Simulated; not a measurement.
# Ag2K2F8, PBE: a self-consistent calculation at fixed positions

Program: an electronic-structure code (development build), plane waves with its own PAW datasets. The cell is strained, with displaced atoms. It was generated, and needn't be a real material.

## Input

Lengths are in Å, energies in eV and positions fractional. Keys for the starting density, mixing and convergence are left out.

```yaml
crystal:
  lattice:
    - [-0.028834, 5.91854, 0.041863]
    - [5.961054, -0.028834, -0.046765]
    - [3.012311, 2.903495, -5.868841]
  atoms:
    - { symbol: Ag, position: [0.512326, 0.952979, 0.016776] }
    - { symbol: Ag, position: [0.004317, 0.536895, 0.979877] }
    - { symbol: K, position: [0.210008, 0.217424, 0.504121] }
    - { symbol: K, position: [0.726341, 0.770096, 0.485663] }
    - { symbol: F, position: [0.729792, 0.275134, 0.784892] }
    - { symbol: F, position: [0.284247, 0.424291, 0.797682] }
    - { symbol: F, position: [0.418839, 0.938373, 0.79203] }
    - { symbol: F, position: [0.932259, 0.785747, 0.795795] }
    - { symbol: F, position: [0.704096, 0.520999, 0.25517] }
    - { symbol: F, position: [0.220584, 0.723873, 0.244376] }
    - { symbol: F, position: [0.019435, 0.195523, 0.271039] }
    - { symbol: F, position: [0.524831, 0.03938, 0.243674] }
kpoints:
  mp_grid: { grid: [4, 4, 3], shift: [0.0, 0.5, 0.5] }
magnetization:
  spin_polarized: false
scf:
  occupations: { method: fermi_dirac }
  lower_state_search: "off"
hamiltonian:
  pseudopotentials: { kind: paw }
  xc: pbe
basis:
  ecutwfc: 420
```

## Result

- Free energy: -24720.2367 eV per cell, -2060.0197 eV per atom (its zero depends on the PAW datasets)
- Energy extrapolated to zero smearing: -24720.2342 eV per cell
- Valence electrons: 112
- k-points at the start of the run: 24
- Spin: not polarised

Electrons near each atom are the smooth valence density's integral over a sphere (radii in Å: Ag 1.40, K 1.40, F 0.96). The spheres may overlap, only waves up to 11 Å⁻¹ are summed, and the values aren't ionic charges.

| Atom | Electrons |
|---|---|
| Ag 1 | 18.69 |
| Ag 2 | 18.59 |
| K 3 | 7.87 |
| K 4 | 7.85 |
| F 5 | 6.66 |
| F 6 | 6.62 |
| F 7 | 6.66 |
| F 8 | 6.81 |
| F 9 | 6.62 |
| F 10 | 6.71 |
| F 11 | 6.61 |
| F 12 | 6.67 |

Long-wave Fourier components of the smooth valence density, as its integral over the cell times exp(-iG·r), in electrons:

| h k l | d, Å | Re | Im |
|---|---|---|---|
| 0 0 1 | 5.865 | 24.5 | -1.12 |
| 0 1 1 | 5.348 | -1.26 | 5.43 |
| 1 0 0 | 5.314 | -1.89 | 0.61 |
| 0 1 0 | 5.280 | 3.73 | 7.25 |
| 1 0 1 | 5.254 | -0.78 | 2.33 |
| 1 -1 0 | 4.220 | -27.4 | 1.02 |
| 1 1 1 | 4.180 | -32.3 | 4.21 |
| 1 -1 -1 | 3.460 | -41.0 | -2.57 |
| 1 1 2 | 3.405 | -41.4 | -2.06 |
| 1 1 0 | 3.402 | -34.9 | -2.73 |
| 1 -1 1 | 3.392 | -35.3 | 1.06 |
| 0 1 2 | 3.293 | 0.46 | 1.77 |
| 1 0 -1 | 3.284 | -2.87 | -2.17 |
| 0 1 -1 | 3.246 | -2.69 | 11.0 |

This state isn't known to be the ground state.
